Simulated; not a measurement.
# I2MoMgTl6, a composed functional: a self-consistent calculation at fixed positions

Program: an electronic-structure code (development build), plane waves with its own PAW datasets. The cell is a known structure type with other elements put in, at an estimated volume. It was generated, and needn't be a real material.

## Input

Lengths are in Å, energies in eV and positions fractional. Keys for the starting density, mixing and convergence are left out.

```yaml
crystal:
  lattice:
    - [0.00046924, 7.05409796, 0.0]
    - [7.05478194, 0.0, 0.0]
    - [3.52519885, 3.52623775, -5.01808451]
  atoms:
    - { symbol: I, position: [0.2477, 0.7505, 0.5028] }
    - { symbol: I, position: [0.7523, 0.2495, 0.4972] }
    - { symbol: Mo, position: [0.0, 0.0, 0.0] }
    - { symbol: Mg, position: [0.5, 0.5, 0.0] }
    - { symbol: Tl, position: [0.25133, 0.23293, 0.51034] }
    - { symbol: Tl, position: [0.74867, 0.76707, 0.48966] }
    - { symbol: Tl, position: [0.20984, 0.26875, 0.009] }
    - { symbol: Tl, position: [0.79016, 0.73125, 0.991] }
    - { symbol: Tl, position: [0.27428, 0.78411, 0.98446] }
    - { symbol: Tl, position: [0.72572, 0.21589, 0.01554] }
kpoints:
  mp_grid: { grid: [3, 3, 4], shift: [0.0, 0.0, 0.0] }
magnetization:
  spin_polarized: false
scf:
  occupations: { method: fermi_dirac, width: 0.0239 }
  lower_state_search: "off"
hamiltonian:
  pseudopotentials: { kind: paw }
  xc: { exchange: rpbe, correlation: lda }
basis:
  ecutwfc: 420
```

## Result

- Free energy: -91434.3872 eV per cell, -9143.4387 eV per atom (its zero depends on the PAW datasets)
- Energy extrapolated to zero smearing: -91434.3808 eV per cell
- Valence electrons: 136
- k-points at the start of the run: 19
- Spin: not polarised

Electrons near each atom are the smooth valence density's integral over a sphere (radii in Å: I 1.40, Mo 1.40, Mg 1.40, Tl 1.40). The spheres may overlap, only waves up to 11 Å⁻¹ are summed, and the values aren't ionic charges.

| Atom | Electrons |
|---|---|
| I 1 | 15.22 |
| I 2 | 15.22 |
| Mo 3 | 13.62 |
| Mg 4 | 9.64 |
| Tl 5 | 11.52 |
| Tl 6 | 11.52 |
| Tl 7 | 11.53 |
| Tl 8 | 11.53 |
| Tl 9 | 11.53 |
| Tl 10 | 11.53 |

Long-wave Fourier components of the smooth valence density, as its integral over the cell times exp(-iG·r), in electrons:

| h k l | d, Å | Re | Im |
|---|---|---|---|
| 0 1 0 | 5.773 | 7.44 | 0.00 |
| 1 0 0 | 5.772 | 5.37 | 0.00 |
| 1 0 1 | 5.771 | 7.67 | 0.00 |
| 0 1 1 | 5.770 | 0.32 | 0.00 |
| 0 0 1 | 5.018 | 12.3 | 0.00 |
| 1 1 1 | 4.988 | 11.7 | 0.00 |
| 1 -1 0 | 4.988 | 10.9 | 0.00 |
| 1 1 0 | 3.539 | 23.1 | 0.00 |
| 1 -1 1 | 3.538 | 23.6 | 0.00 |
| 1 -1 -1 | 3.537 | 22.5 | 0.00 |
| 1 1 2 | 3.537 | 23.7 | 0.00 |
| 0 2 1 | 3.527 | 25.3 | 0.00 |
| 2 0 1 | 3.527 | 25.7 | 0.00 |
| 0 1 -1 | 3.023 | 2.17 | 0.00 |

This state isn't known to be the ground state.
